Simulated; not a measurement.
# ReCl6CoSr2, r2SCAN: a self-consistent calculation at fixed positions

Program: an electronic-structure code (development build), plane waves with its own PAW datasets. The cell is a known structure type with other elements put in, at an estimated volume. It was generated, and needn't be a real material.

## Input

Lengths are in Å, energies in eV and positions fractional. Keys for the starting density, mixing and convergence are left out.

```yaml
crystal:
  lattice:
    - [0.0, 4.790156, 4.790156]
    - [4.790156, 0.0, 4.790156]
    - [4.790156, 4.790156, 0.0]
  atoms:
    - { symbol: Re, position: [0.0, 0.0, 0.0] }
    - { symbol: Cl, position: [0.75, 0.25, 0.25] }
    - { symbol: Cl, position: [0.25, 0.75, 0.25] }
    - { symbol: Cl, position: [0.25, 0.75, 0.75] }
    - { symbol: Cl, position: [0.75, 0.25, 0.75] }
    - { symbol: Cl, position: [0.25, 0.25, 0.75] }
    - { symbol: Cl, position: [0.75, 0.75, 0.25] }
    - { symbol: Co, position: [0.5, 0.5, 0.5] }
    - { symbol: Sr, position: [0.25, 0.25, 0.25] }
    - { symbol: Sr, position: [0.75, 0.75, 0.75] }
kpoints:
  mp_grid: { grid: [3, 3, 3], shift: [0.0, 0.0, 0.0] }
magnetization:
  spin_polarized: false
scf:
  occupations: { method: fermi_dirac }
  lower_state_search: "off"
hamiltonian:
  pseudopotentials: { kind: paw }
  xc: r2scan
basis:
  ecutwfc: 500
```

## Result

- Free energy: -29634.2534 eV per cell, -2963.4253 eV per atom (its zero depends on the PAW datasets)
- Energy extrapolated to zero smearing: -29634.0798 eV per cell
- Valence electrons: 94
- k-points at the start of the run: 4
- Spin: not polarised

Electrons near each atom are the smooth valence density's integral over a sphere (radii in Å: Re 1.40, Cl 1.28, Co 1.39, Sr 1.40). The spheres may overlap, only waves up to 11 Å⁻¹ are summed, and the values aren't ionic charges.

| Atom | Electrons |
|---|---|
| Re 1 | 13.97 |
| Cl 2 | 6.37 |
| Cl 3 | 6.37 |
| Cl 4 | 6.37 |
| Cl 5 | 6.37 |
| Cl 6 | 6.37 |
| Cl 7 | 6.37 |
| Co 8 | 16.61 |
| Sr 9 | 7.86 |
| Sr 10 | 7.86 |

Long-wave Fourier components of the smooth valence density, as its integral over the cell times exp(-iG·r), in electrons:

| h k l | d, Å | Re | Im |
|---|---|---|---|
| 0 0 1 | 5.531 | -2.96 | 0.00 |
| 0 1 0 | 5.531 | -2.96 | 0.00 |
| 1 0 0 | 5.531 | -2.96 | 0.00 |
| 1 1 1 | 5.531 | -2.96 | 0.00 |
| 0 1 1 | 4.790 | 23.9 | 0.00 |
| 1 0 1 | 4.790 | 23.9 | 0.00 |
| 1 1 0 | 4.790 | 23.9 | 0.00 |
| 0 1 -1 | 3.387 | 24.9 | 0.00 |
| 1 0 -1 | 3.387 | 24.9 | 0.00 |
| 1 1 2 | 3.387 | 24.9 | 0.00 |
| 1 -1 0 | 3.387 | 24.9 | 0.00 |
| 1 2 1 | 3.387 | 24.9 | 0.00 |
| 2 1 1 | 3.387 | 24.9 | 0.00 |
| 0 1 2 | 2.889 | -4.40 | 0.00 |

This state isn't known to be the ground state.
